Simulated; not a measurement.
# W2Li2O8Ni, PBE: a self-consistent calculation at fixed positions

Program: an electronic-structure code (development build), plane waves with its own PAW datasets. The cell is disordered. It was generated, and needn't be a real material.

## Input

Lengths are in Å, energies in eV and positions fractional. Keys for the starting density, mixing and convergence are left out.

```yaml
crystal:
  lattice:
    - [5.718088, -0.841466, -0.189988]
    - [-0.675722, 5.195178, -0.462143]
    - [-1.06452, 0.902218, 5.035716]
  atoms:
    - { symbol: W, position: [0.309501, 0.416107, 0.43563] }
    - { symbol: W, position: [0.812736, 0.348267, 0.781377] }
    - { symbol: Li, position: [0.120624, 0.023209, 0.056015] }
    - { symbol: Li, position: [0.814752, 0.121667, 0.315442] }
    - { symbol: O, position: [0.320061, 0.398548, 0.900915] }
    - { symbol: O, position: [0.46619, 0.033514, 0.437306] }
    - { symbol: O, position: [0.491857, 0.157941, 0.009] }
    - { symbol: O, position: [0.10023, 0.005488, 0.633756] }
    - { symbol: O, position: [0.601568, 0.454603, 0.177401] }
    - { symbol: O, position: [0.088348, 0.679575, 0.575299] }
    - { symbol: O, position: [0.19922, 0.635121, 0.00261] }
    - { symbol: O, position: [0.875031, 0.651977, 0.11929] }
    - { symbol: Ni, position: [0.653742, 0.80516, 0.753583] }
kpoints:
  mp_grid: { grid: [4, 4, 4], shift: [0.5, 0.5, 0.0] }
magnetization:
  spin_polarized: false
scf:
  occupations: { method: fermi_dirac, width: 0.0922 }
  lower_state_search: "off"
hamiltonian:
  pseudopotentials: { kind: paw }
  xc: pbe
basis:
  ecutwfc: 420
```

## Result

- Free energy: -31532.6784 eV per cell, -2425.5906 eV per atom (its zero depends on the PAW datasets)
- Energy extrapolated to zero smearing: -31532.5345 eV per cell
- Valence electrons: 100
- k-points at the start of the run: 32
- Spin: not polarised

Electrons near each atom are the smooth valence density's integral over a sphere (radii in Å: W 1.40, Li 1.40, O 0.95, Ni 1.38). The spheres may overlap, only waves up to 11 Å⁻¹ are summed, and the values aren't ionic charges.

| Atom | Electrons |
|---|---|
| W 1 | 11.80 |
| W 2 | 11.84 |
| Li 3 | 3.08 |
| Li 4 | 2.96 |
| O 5 | 5.42 |
| O 6 | 5.43 |
| O 7 | 5.42 |
| O 8 | 5.38 |
| O 9 | 5.42 |
| O 10 | 5.39 |
| O 11 | 5.40 |
| O 12 | 5.41 |
| Ni 13 | 17.26 |

Long-wave Fourier components of the smooth valence density, as its integral over the cell times exp(-iG·r), in electrons:

| h k l | d, Å | Re | Im |
|---|---|---|---|
| 1 0 0 | 5.411 | -9.15 | 3.37 |
| 0 1 0 | 5.062 | -10.6 | 1.85 |
| 0 0 1 | 5.043 | 1.79 | 18.1 |
| 1 -1 0 | 4.264 | 4.41 | 0.30 |
| 1 0 -1 | 4.226 | 11.5 | 6.46 |
| 1 -1 -1 | 3.695 | 9.81 | -6.55 |
| 0 1 1 | 3.658 | -15.3 | 5.44 |
| 0 1 -1 | 3.493 | 3.23 | -5.46 |
| 1 0 1 | 3.316 | -12.3 | 8.23 |
| 1 1 0 | 3.308 | -9.63 | 9.64 |
| 1 -1 1 | 2.944 | -13.2 | -3.93 |
| 1 1 -1 | 2.926 | -8.42 | 6.49 |
| 2 0 0 | 2.705 | -8.59 | -8.20 |
| 2 -1 0 | 2.679 | -7.16 | -9.66 |

This state isn't known to be the ground state.
